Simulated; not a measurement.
# Br2Li2O4H8, r2SCAN: a self-consistent calculation at fixed positions

Program: an electronic-structure code (development build), plane waves with its own PAW datasets. The cell is strained, with displaced atoms. It was generated, and needn't be a real material.

## Input

Lengths are in Å, energies in eV and positions fractional. Keys for the starting density, mixing and convergence are left out.

```yaml
crystal:
  lattice:
    - [5.409196, -0.135391, 0.060776]
    - [2.551667, 5.786239, 0.042808]
    - [0.901309, 2.718805, 5.764012]
  atoms:
    - { symbol: Br, position: [0.26371, 0.150532, 0.198226] }
    - { symbol: Br, position: [0.757951, 0.853913, 0.799005] }
    - { symbol: Li, position: [0.315748, 0.365668, 0.500531] }
    - { symbol: Li, position: [0.683314, 0.636296, 0.491234] }
    - { symbol: O, position: [0.971978, 0.747716, 0.30465] }
    - { symbol: O, position: [0.010063, 0.307308, 0.708766] }
    - { symbol: O, position: [0.586143, 0.47994, 0.297796] }
    - { symbol: O, position: [0.404779, 0.51447, 0.726232] }
    - { symbol: H, position: [0.989119, 0.878937, 0.295315] }
    - { symbol: H, position: [0.004622, 0.120788, 0.701999] }
    - { symbol: H, position: [0.815623, 0.367548, 0.295455] }
    - { symbol: H, position: [0.23159, 0.612406, 0.705748] }
    - { symbol: H, position: [0.579773, 0.643522, 0.129585] }
    - { symbol: H, position: [0.425685, 0.382414, 0.843487] }
    - { symbol: H, position: [0.947528, 0.800869, 0.120428] }
    - { symbol: H, position: [0.032424, 0.231691, 0.864728] }
kpoints:
  mp_grid: { grid: [4, 4, 3], shift: [0.5, 0.0, 0.0] }
magnetization:
  spin_polarized: false
scf:
  occupations: { method: fermi_dirac }
  lower_state_search: "off"
hamiltonian:
  pseudopotentials: { kind: paw }
  xc: r2scan
basis:
  ecutwfc: 500
```

## Result

- Free energy: -8403.4119 eV per cell, -525.2132 eV per atom (its zero depends on the PAW datasets)
- Energy extrapolated to zero smearing: -8403.4119 eV per cell
- Valence electrons: 52
- k-points at the start of the run: 24
- Spin: not polarised

Electrons near each atom are the smooth valence density's integral over a sphere (radii in Å: Br 1.40, Li 1.40, O 0.95, H 0.66). The spheres may overlap, only waves up to 11 Å⁻¹ are summed, and the values aren't ionic charges.

| Atom | Electrons |
|---|---|
| Br 1 | 6.12 |
| Br 2 | 6.10 |
| Li 3 | 3.01 |
| Li 4 | 3.03 |
| O 5 | 6.06 |
| O 6 | 5.93 |
| O 7 | 5.78 |
| O 8 | 6.25 |
| H 9 | 1.44 |
| H 10 | 0.61 |
| H 11 | 0.66 |
| H 12 | 1.26 |
| H 13 | 0.76 |
| H 14 | 1.55 |
| H 15 | 0.78 |
| H 16 | 1.25 |

Long-wave Fourier components of the smooth valence density, as its integral over the cell times exp(-iG·r), in electrons:

| h k l | d, Å | Re | Im |
|---|---|---|---|
| 0 0 1 | 5.747 | -6.07 | 0.32 |
| 0 1 0 | 5.273 | -10.6 | 0.06 |
| 0 1 1 | 5.150 | 10.5 | -2.50 |
| 1 0 0 | 5.000 | 1.40 | 0.42 |
| 1 1 0 | 4.531 | -1.47 | 1.42 |
| 1 1 1 | 4.340 | -2.56 | -0.68 |
| 1 0 -1 | 3.845 | -0.30 | -1.09 |
| 1 0 1 | 3.703 | 1.03 | -0.01 |
| 0 1 -1 | 3.248 | 1.85 | 1.59 |
| 0 1 2 | 3.162 | -1.90 | -0.18 |
| 1 -1 -1 | 3.127 | 16.9 | 2.44 |
| 1 -1 0 | 3.113 | 16.6 | 0.06 |
| 1 1 -1 | 3.088 | -2.02 | 0.37 |
| 1 2 1 | 3.083 | 1.65 | 0.38 |

This state isn't known to be the ground state.
